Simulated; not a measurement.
# Ga2Co6Se6, a composed functional: a self-consistent calculation at fixed positions

Program: an electronic-structure code (development build), plane waves with its own PAW datasets. The cell is a known structure type with other elements put in, then strained and with its atoms displaced. It was generated, and needn't be a real material.

## Input

Lengths are in Å, energies in eV and positions fractional. Keys for the starting density, mixing and convergence are left out.

```yaml
crystal:
  lattice:
    - [4.154614, -0.000769, 0.013926]
    - [2.078256, -5.136095, 0.015192]
    - [-0.04421, 0.021178, -13.054745]
  atoms:
    - { symbol: Ga, position: [0.992121, 0.988023, 0.008918] }
    - { symbol: Ga, position: [0.997497, 0.98678, 0.49448] }
    - { symbol: Co, position: [0.690149, 0.624182, 0.746779] }
    - { symbol: Co, position: [0.265963, 0.386919, 0.241606] }
    - { symbol: Se, position: [0.978216, 0.023854, 0.760035] }
    - { symbol: Se, position: [0.015671, 0.98419, 0.250273] }
    - { symbol: Co, position: [0.541415, 0.837033, 0.907108] }
    - { symbol: Co, position: [0.434549, 0.123118, 0.422852] }
    - { symbol: Co, position: [0.446095, 0.145544, 0.083967] }
    - { symbol: Co, position: [0.536326, 0.862232, 0.594774] }
    - { symbol: Se, position: [0.301364, 0.435467, 0.894958] }
    - { symbol: Se, position: [0.702304, 0.560157, 0.401299] }
    - { symbol: Se, position: [0.698187, 0.565075, 0.107427] }
    - { symbol: Se, position: [0.255039, 0.429392, 0.606832] }
kpoints:
  mp_grid: { grid: [5, 4, 2], shift: [0.5, 0.5, 0.0] }
magnetization:
  spin_polarized: false
scf:
  occupations: { method: methfessel_paxton, width: 0.0132 }
  lower_state_search: "off"
hamiltonian:
  pseudopotentials: { kind: paw }
  xc:
    exchange: { pbe: { weight: 1.0, kappa: 0.556, mu: 0.2513 } }
    correlation: pbesol
basis:
  ecutwfc: 420
```

## Result

- Free energy: -71325.8110 eV per cell, -5094.7008 eV per atom (its zero depends on the PAW datasets)
- Energy extrapolated to zero smearing: -71325.8110 eV per cell
- Valence electrons: 224
- k-points at the start of the run: 20
- Spin: not polarised

Electrons near each atom are the smooth valence density's integral over a sphere (radii in Å: Ga 1.40, Co 1.39, Se 1.40). The spheres may overlap, only waves up to 11 Å⁻¹ are summed, and the values aren't ionic charges.

| Atom | Electrons |
|---|---|
| Ga 1 | 11.98 |
| Ga 2 | 12.00 |
| Co 3 | 16.21 |
| Co 4 | 16.09 |
| Se 5 | 14.65 |
| Se 6 | 14.67 |
| Co 7 | 16.30 |
| Co 8 | 16.36 |
| Co 9 | 16.37 |
| Co 10 | 16.35 |
| Se 11 | 14.67 |
| Se 12 | 14.66 |
| Se 13 | 14.66 |
| Se 14 | 14.66 |

Long-wave Fourier components of the smooth valence density, as its integral over the cell times exp(-iG·r), in electrons:

| h k l | d, Å | Re | Im |
|---|---|---|---|
| 0 0 1 | 13.055 | 0.84 | 1.67 |
| 0 0 2 | 6.527 | 6.66 | -2.30 |
| 0 1 0 | 5.136 | 14.7 | 2.95 |
| 0 1 -1 | 4.784 | 25.4 | 0.19 |
| 0 1 1 | 4.774 | -30.2 | -0.69 |
| 0 0 3 | 4.351 | -6.84 | -3.75 |
| 0 1 -2 | 4.043 | 23.9 | -2.66 |
| 0 1 2 | 4.030 | 17.8 | 1.07 |
| 1 1 0 | 3.852 | -22.7 | -5.73 |
| 1 0 0 | 3.851 | -26.8 | -3.79 |
| 1 1 -1 | 3.702 | -5.38 | 4.15 |
| 1 0 -1 | 3.699 | 7.02 | 5.89 |
| 1 0 1 | 3.689 | -11.3 | -4.49 |
| 1 1 1 | 3.687 | 16.7 | 2.57 |

This state isn't known to be the ground state.
